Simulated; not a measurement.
# BiKS2, PBE with spin-orbit coupling: a self-consistent calculation at fixed positions

Program: an electronic-structure code (development build), plane waves with its own PAW datasets. The cell is a known structure type with other elements put in, then strained and with its atoms displaced. It was generated, and needn't be a real material.

## Input

Lengths are in Å, energies in eV and positions fractional. Keys for the starting density, mixing and convergence are left out.

```yaml
crystal:
  lattice:
    - [4.068202, -0.028664, -0.070373]
    - [-2.058924, 3.544925, 0.026558]
    - [-2.169053, 1.173258, 7.44068]
  atoms:
    - { symbol: Bi, position: [0.505764, 0.532116, 0.477082] }
    - { symbol: K, position: [0.043927, 0.01221, 0.01485] }
    - { symbol: S, position: [0.228764, 0.75159, 0.709362] }
    - { symbol: S, position: [0.766488, 0.306328, 0.276221] }
kpoints:
  mp_grid: { grid: [5, 5, 3], shift: [0.0, 0.5, 0.5] }
magnetization:
  noncollinear: true
  spin_orbit: true
scf:
  occupations: { method: fermi_dirac }
hamiltonian:
  pseudopotentials: { kind: paw_fr }
  xc: pbe
basis:
  ecutwfc: 420
```

## Result

- Free energy: -15782.9451 eV per cell, -3945.7363 eV per atom (its zero depends on the PAW datasets)
- Energy extrapolated to zero smearing: -15782.9449 eV per cell
- Valence electrons: 36
- k-points at the start of the run: 38
- Spin: spinor wavefunctions, with every site's spin moment under 0.01 μB

Electrons near each atom are the smooth valence density's integral over a sphere (radii in Å: Bi 1.40, K 1.40, S 1.32). The spheres may overlap, only waves up to 11 Å⁻¹ are summed, and the values aren't ionic charges.

| Atom | Electrons |
|---|---|
| Bi 1 | 12.67 |
| K 2 | 7.88 |
| S 3 | 5.21 |
| S 4 | 5.34 |

Long-wave Fourier components of the smooth valence density, as the integral over the cell of the density times exp(-iG·r), in electrons:

| h k l | d, Å | Re | Im |
|---|---|---|---|
| 0 0 1 | 7.405 | -7.36 | -2.67 |
| 0 0 2 | 3.703 | 8.35 | 0.98 |
| 1 -1 -1 | 3.516 | -1.62 | -0.59 |
| 0 1 0 | 3.489 | -4.29 | 1.56 |
| 1 0 0 | 3.442 | -2.71 | -1.19 |
| 1 0 -1 | 3.371 | 7.77 | -2.39 |
| 0 1 1 | 3.359 | 8.39 | -0.64 |
| 1 -1 0 | 3.351 | 7.87 | -0.91 |
| 1 -1 -2 | 3.026 | 17.8 | -0.49 |
| 0 1 -1 | 2.986 | 17.6 | -3.79 |
| 1 0 1 | 2.920 | 17.0 | -0.65 |
| 1 0 -2 | 2.795 | -0.83 | 1.77 |
| 0 1 2 | 2.757 | -0.17 | -2.03 |
| 1 -1 1 | 2.735 | -1.67 | -3.32 |

This state isn't known to be the ground state.
